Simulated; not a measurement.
# Co2Au6Na2, LDA with spin-orbit coupling: a self-consistent calculation at fixed positions

Program: an electronic-structure code (development build), plane waves with its own PAW datasets. The cell is a known structure type with other elements put in, at an estimated volume. It was generated, and needn't be a real material.

## Input

Lengths are in Å, energies in eV and positions fractional. Keys for the starting density, mixing and convergence are left out.

```yaml
crystal:
  lattice:
    - [2.951146, 5.111532, 0.0]
    - [-2.951146, 5.111532, 0.0]
    - [0.0, 0.0, 5.856539]
  atoms:
    - { symbol: Co, position: [0.3333, 0.3334, 0.5] }
    - { symbol: Co, position: [0.6666, 0.6667, 0.5] }
    - { symbol: Au, position: [0.5, 0.5, 0.2422] }
    - { symbol: Au, position: [0.5, 0.0, 0.2422] }
    - { symbol: Au, position: [0.0, 0.5, 0.2422] }
    - { symbol: Au, position: [0.0, 0.5, 0.7578] }
    - { symbol: Au, position: [0.5, 0.0, 0.7578] }
    - { symbol: Au, position: [0.5, 0.5, 0.7578] }
    - { symbol: Na, position: [0.0, 0.0, 0.0] }
    - { symbol: Na, position: [0.0, 0.0, 0.5] }
kpoints:
  mp_grid: { grid: [4, 4, 3], shift: [0.0, 0.0, 0.0] }
magnetization:
  noncollinear: true
  spin_orbit: true
scf:
  occupations: { method: fermi_dirac }
hamiltonian:
  pseudopotentials: { kind: paw_fr }
  xc: lda
basis:
  ecutwfc: 420
```

## Result

- Free energy: -90460.9327 eV per cell, -9046.0933 eV per atom (its zero depends on the PAW datasets)
- Energy extrapolated to zero smearing: -90460.7901 eV per cell
- Valence electrons: 166
- k-points at the start of the run: 14
- Spin: spinor wavefunctions, with every site's spin moment under 0.01 μB

Electrons near each atom are the smooth valence density's integral over a sphere (radii in Å: Co 1.39, Au 1.40, Na 1.40). The spheres may overlap, only waves up to 11 Å⁻¹ are summed, and the values aren't ionic charges.

| Atom | Electrons |
|---|---|
| Co 1 | 18.01 |
| Co 2 | 18.01 |
| Au 3 | 18.04 |
| Au 4 | 18.04 |
| Au 5 | 18.04 |
| Au 6 | 18.04 |
| Au 7 | 18.04 |
| Au 8 | 18.04 |
| Na 9 | 8.27 |
| Na 10 | 8.22 |

Long-wave Fourier components of the smooth valence density, as its integral over the cell times exp(-iG·r), in electrons:

| h k l | d, Å | Re | Im |
|---|---|---|---|
| 0 0 1 | 5.856 | -26.3 | 0.00 |
| 0 1 0 | 5.112 | -31.3 | 0.00 |
| 1 0 0 | 5.112 | -31.3 | 0.00 |
| 1 1 0 | 5.112 | -31.3 | 0.00 |
| 0 1 1 | 3.851 | 12.7 | 0.00 |
| 0 1 -1 | 3.851 | 12.7 | 0.00 |
| 1 0 1 | 3.851 | 12.7 | 0.00 |
| 1 0 -1 | 3.851 | 12.7 | 0.00 |
| 1 1 1 | 3.851 | 12.7 | 0.00 |
| 1 1 -1 | 3.851 | 12.7 | 0.00 |
| 1 -1 0 | 2.951 | 15.0 | 0.02 |
| 1 2 0 | 2.951 | 15.0 | -0.01 |
| 2 1 0 | 2.951 | 15.0 | 0.01 |
| 0 0 2 | 2.928 | -30.0 | 0.00 |

A later search on this cell and these settings reached a lower state, so the state above isn't the ground state.
